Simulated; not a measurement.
# O2, r2SCAN: a self-consistent calculation at fixed positions

Program: an electronic-structure code (development build), plane waves with its own PAW datasets. The system is an isolated atom, molecule or cluster in a periodic box.

## Input

Lengths are in Å, energies in eV and positions fractional. Keys for the starting density, mixing and convergence are left out.

```yaml
crystal:
  lattice:
    - [12.326298, 0.0, 0.0]
    - [0.0, 8.640717, 0.0]
    - [0.0, 0.0, 13.490383]
  atoms:
    - { symbol: O, position: [0.181577, 0.564873, 0.479635] }
    - { symbol: O, position: [0.127586, 0.574186, 0.366193] }
kpoints:
  mp_grid: { grid: [1, 1, 1], shift: [0.0, 0.0, 0.0] }
magnetization:
  spin_polarized: false
scf:
  occupations: { method: fermi_dirac, width: 0.1205 }
  lower_state_search: "off"
hamiltonian:
  pseudopotentials: { kind: paw }
  xc: r2scan
basis:
  ecutwfc: 500
```

## Result

- Free energy: -1127.3412 eV per cell, -563.6706 eV per atom (its zero depends on the PAW datasets)
- Energy extrapolated to zero smearing: -1127.1741 eV per cell
- Valence electrons: 12
- k-points at the start of the run: 1
- Spin: not polarised

Electrons near each atom are the smooth valence density's integral over a sphere (radii in Å: O 0.95). The spheres may overlap, only waves up to 11 Å⁻¹ are summed, and the values aren't ionic charges.

| Atom | Electrons |
|---|---|
| O 1 | 5.13 |
| O 2 | 5.13 |

Long-wave Fourier components of the smooth valence density, as its integral over the cell times exp(-iG·r), in electrons:

| h k l | d, Å | Re | Im |
|---|---|---|---|
| 0 0 1 | 13.490 | -9.77 | -5.14 |
| 1 0 0 | 12.326 | 6.52 | -9.54 |
| 1 0 1 | 9.100 | -8.82 | 4.67 |
| 1 0 -1 | 9.100 | -1.30 | 11.2 |
| 0 1 0 | 8.641 | -10.4 | 4.84 |
| 0 1 1 | 7.276 | 10.6 | 0.51 |
| 0 1 -1 | 7.276 | 6.30 | -8.29 |
| 1 1 0 | 7.075 | -1.79 | 10.9 |
| 1 -1 0 | 7.075 | -9.44 | 5.58 |
| 0 0 2 | 6.745 | 4.79 | 6.97 |
| 1 1 1 | 6.266 | 5.83 | -7.72 |
| 1 1 -1 | 6.266 | -3.39 | -10.2 |
| 1 -1 1 | 6.266 | 9.35 | -0.47 |
| 1 -1 -1 | 6.266 | 5.68 | -9.23 |

This state isn't known to be the ground state.
